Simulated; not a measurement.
# MoO6CoSr2, a composed functional: a self-consistent calculation at fixed positions

Program: an electronic-structure code (development build), plane waves with its own PAW datasets. The cell is disordered. It was generated, and needn't be a real material.

## Input

Lengths are in Å, energies in eV and positions fractional. Keys for the starting density, mixing and convergence are left out.

```yaml
crystal:
  lattice:
    - [4.860131, -0.154415, 0.19493]
    - [0.480175, 5.277445, -0.83368]
    - [0.164307, 0.645693, 5.305796]
  atoms:
    - { symbol: Mo, position: [0.09133, 0.973705, 0.350451] }
    - { symbol: O, position: [0.24457, 0.13029, 0.908325] }
    - { symbol: O, position: [0.804828, 0.726475, 0.572159] }
    - { symbol: O, position: [0.49596, 0.87988, 0.525495] }
    - { symbol: O, position: [0.276683, 0.479495, 0.068221] }
    - { symbol: O, position: [0.069046, 0.897953, 0.769031] }
    - { symbol: O, position: [0.753978, 0.419223, 0.66526] }
    - { symbol: Co, position: [0.731247, 0.333742, 0.239712] }
    - { symbol: Sr, position: [0.257056, 0.473584, 0.587892] }
    - { symbol: Sr, position: [0.623339, 0.818126, 0.022614] }
kpoints:
  mp_grid: { grid: [4, 4, 4], shift: [0.5, 0.0, 0.5] }
magnetization:
  spin_polarized: false
scf:
  occupations: { method: fermi_dirac, width: 0.0278 }
  lower_state_search: "off"
hamiltonian:
  pseudopotentials: { kind: paw }
  xc:
    exchange: { pbe: { weight: 1.0, kappa: 0.818, mu: 0.1303 } }
    correlation: pbesol
basis:
  ecutwfc: 420
```

## Result

- Free energy: -20346.3062 eV per cell, -2034.6306 eV per atom (its zero depends on the PAW datasets)
- Energy extrapolated to zero smearing: -20346.2906 eV per cell
- Valence electrons: 87
- k-points at the start of the run: 32
- Spin: not polarised

Electrons near each atom are the smooth valence density's integral over a sphere (radii in Å: Mo 1.40, O 0.95, Co 1.39, Sr 1.40). The spheres may overlap, only waves up to 11 Å⁻¹ are summed, and the values aren't ionic charges.

| Atom | Electrons |
|---|---|
| Mo 1 | 12.29 |
| O 2 | 5.39 |
| O 3 | 5.46 |
| O 4 | 5.47 |
| O 5 | 5.40 |
| O 6 | 5.46 |
| O 7 | 5.43 |
| Co 8 | 16.09 |
| Sr 9 | 8.22 |
| Sr 10 | 8.16 |

Long-wave Fourier components of the smooth valence density, as the integral over the cell of the density times exp(-iG·r), in electrons:

| h k l | d, Å | Re | Im |
|---|---|---|---|
| 0 1 0 | 5.354 | 0.19 | -0.86 |
| 0 0 1 | 5.332 | -7.41 | -7.29 |
| 1 0 0 | 4.848 | 2.61 | 4.02 |
| 0 1 -1 | 3.848 | 10.9 | -5.55 |
| 1 0 1 | 3.716 | 4.46 | -1.81 |
| 0 1 1 | 3.711 | -11.7 | -4.62 |
| 1 1 0 | 3.695 | 10.5 | -9.62 |
| 1 -1 0 | 3.501 | 3.97 | -9.04 |
| 1 0 -1 | 3.471 | -14.4 | -3.50 |
| 1 1 1 | 3.076 | -7.62 | -13.5 |
| 1 -1 1 | 3.030 | -0.56 | 13.3 |
| 1 1 -1 | 2.999 | 0.62 | 16.6 |
| 1 -1 -1 | 2.833 | 4.33 | -3.51 |
| 0 2 0 | 2.677 | 5.06 | 23.9 |

This state isn't known to be the ground state. Spin polarisation was switched off, and a magnetic state may lie much lower.
